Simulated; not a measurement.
# Se6Pr, a composed functional: a self-consistent calculation at fixed positions

Program: an electronic-structure code (development build), plane waves with its own PAW datasets. The system is an isolated atom, molecule or cluster in a periodic box.

## Input

Lengths are in Å, energies in eV and positions fractional. Keys for the starting density, mixing and convergence are left out.

```yaml
crystal:
  lattice:
    - [17.076744, 0.0, 0.0]
    - [0.0, 17.076744, 0.0]
    - [0.0, 0.0, 17.076744]
  atoms:
    - { symbol: Se, position: [0.379536873, 0.607067218, 0.53285407] }
    - { symbol: Se, position: [0.5, 0.44725903, 0.656926206] }
    - { symbol: Se, position: [0.379536873, 0.392932782, 0.46714593] }
    - { symbol: Se, position: [0.5, 0.55274097, 0.343073794] }
    - { symbol: Se, position: [0.620463127, 0.607067218, 0.53285407] }
    - { symbol: Pr, position: [0.5, 0.5, 0.5], spin: 2 }
    - { symbol: Se, position: [0.620463127, 0.392932782, 0.46714593] }
kpoints:
  mp_grid: { grid: [1, 1, 1], shift: [0.0, 0.0, 0.0] }
magnetization:
  spin_polarized: true
scf:
  occupations: { method: fermi_dirac }
hamiltonian:
  pseudopotentials: { kind: paw }
  xc:
    exchange: { pbe: { weight: 1.0, kappa: 0.827, mu: 0.11 } }
    correlation: pbesol
total_charge: 1
basis:
  ecutwfc: 420
```

## Result

- Free energy: -39313.9861 eV per cell, -5616.2837 eV per atom (its zero depends on the PAW datasets)
- Energy extrapolated to zero smearing: -39313.7420 eV per cell
- Valence electrons: 108
- k-points at the start of the run: 1 (the crystal's symmetry wasn't imposed)
- Spin: collinear
- Total spin moment of the cell: about 1.2 μB

Electrons near each atom are the smooth valence density's integral over a sphere (radii in Å: Se 1.40, Pr 1.40). The spheres may overlap, only waves up to 11 Å⁻¹ are summed, and the values aren't ionic charges. The spin moments are the program's own, from other spheres that don't overlap.

| Atom | Electrons | Spin moment, μB |
|---|---|---|
| Se 1 | 14.55 | 0.63 |
| Se 2 | 14.54 | -0.67 |
| Se 3 | 14.55 | 0.61 |
| Se 4 | 14.54 | 0.66 |
| Se 5 | 14.55 | -0.56 |
| Pr 6 | 10.47 | 1.01 |
| Se 7 | 14.55 | -0.59 |

Long-wave Fourier components of the smooth valence density, as its integral over the cell times exp(-iG·r), in electrons:

| h k l | d, Å | Re | Im |
|---|---|---|---|
| 0 0 1 | 17.077 | -91.0 | 0.01 |
| 0 1 0 | 17.077 | -91.0 | 0.00 |
| 1 0 0 | 17.077 | -89.2 | 0.01 |
| 0 1 1 | 12.075 | 76.0 | -0.01 |
| 0 1 -1 | 12.075 | 75.0 | 0.01 |
| 1 0 1 | 12.075 | 73.1 | -0.02 |
| 1 0 -1 | 12.075 | 73.1 | -0.01 |
| 1 1 0 | 12.075 | 76.4 | -0.01 |
| 1 -1 0 | 12.075 | 76.4 | -0.01 |
| 1 1 1 | 9.859 | -64.2 | 0.01 |
| 1 1 -1 | 9.859 | -59.0 | 0.00 |
| 1 -1 1 | 9.859 | -59.0 | 0.02 |
| 1 -1 -1 | 9.859 | -64.1 | 0.00 |
| 0 0 2 | 8.538 | 54.8 | 0.00 |

This state isn't known to be the ground state.
